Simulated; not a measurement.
# S6Au2Tl2, r2SCAN: a self-consistent calculation at fixed positions

Program: an electronic-structure code (development build), plane waves with its own PAW datasets. The cell is a known structure type with other elements put in, at an estimated volume, with no exact symmetry. It was generated, and needn't be a real material.

## Input

Lengths are in Å, energies in eV and positions fractional. Keys for the starting density, mixing and convergence are left out.

```yaml
crystal:
  lattice:
    - [-0.04160064, 7.27101, -0.03318587]
    - [4.10804572, -3.68115865, 4.69912875]
    - [4.08999736, 3.63328023, -4.7198428]
  atoms:
    - { symbol: S, position: [0.506427, 0.310426, 0.300189] }
    - { symbol: S, position: [0.499207, 0.709526, 0.701327] }
    - { symbol: Au, position: [0.333554, 0.351673, 0.683595] }
    - { symbol: Au, position: [0.679349, 0.660403, 0.308693] }
    - { symbol: Tl, position: [0.012242, 0.74034, 0.726945] }
    - { symbol: Tl, position: [0.990697, 0.258458, 0.276053] }
    - { symbol: S, position: [0.464163, 0.214742, 0.769422] }
    - { symbol: S, position: [0.986527, 0.21556, 0.762651] }
    - { symbol: S, position: [0.523423, 0.767079, 0.228701] }
    - { symbol: S, position: [0.009676, 0.779967, 0.230403] }
kpoints:
  mp_grid: { grid: [3, 3, 3], shift: [0.0, 0.0, 0.5] }
magnetization:
  spin_polarized: false
scf:
  occupations: { method: cold, width: 0.1462 }
  lower_state_search: "off"
hamiltonian:
  pseudopotentials: { kind: paw }
  xc: r2scan
basis:
  ecutwfc: 500
```

## Result

- Free energy: -54670.3638 eV per cell, -5467.0364 eV per atom (its zero depends on the PAW datasets)
- Energy extrapolated to zero smearing: -54670.3745 eV per cell
- Valence electrons: 100
- k-points at the start of the run: 14
- Spin: not polarised

Electrons near each atom are the smooth valence density's integral over a sphere (radii in Å: S 1.32, Au 1.40, Tl 1.40). The spheres may overlap, only waves up to 11 Å⁻¹ are summed, and the values aren't ionic charges.

| Atom | Electrons |
|---|---|
| S 1 | 5.41 |
| S 2 | 5.33 |
| Au 3 | 18.70 |
| Au 4 | 18.93 |
| Tl 5 | 11.08 |
| Tl 6 | 11.08 |
| S 7 | 5.48 |
| S 8 | 5.60 |
| S 9 | 5.59 |
| S 10 | 5.91 |

Long-wave Fourier components of the smooth valence density, as its integral over the cell times exp(-iG·r), in electrons:

| h k l | d, Å | Re | Im |
|---|---|---|---|
| 0 0 1 | 6.190 | -16.7 | -0.19 |
| 0 1 0 | 6.159 | -19.4 | 1.02 |
| 1 -1 1 | 5.774 | -4.14 | -1.49 |
| 1 0 0 | 5.722 | -3.58 | 0.32 |
| 1 -1 0 | 5.471 | 33.4 | 0.09 |
| 1 0 1 | 5.408 | 33.9 | -0.51 |
| 0 1 -1 | 4.693 | -5.45 | 0.45 |
| 0 1 1 | 4.099 | 19.4 | 0.88 |
| 2 -1 1 | 3.635 | 35.9 | -1.28 |
| 1 -2 1 | 3.568 | -11.2 | -0.62 |
| 1 -1 2 | 3.562 | -17.8 | -0.69 |
| 1 0 -1 | 3.556 | -19.4 | 0.98 |
| 1 1 0 | 3.527 | -10.3 | 0.60 |
| 1 -2 0 | 3.352 | -26.5 | -0.17 |

This state isn't known to be the ground state.
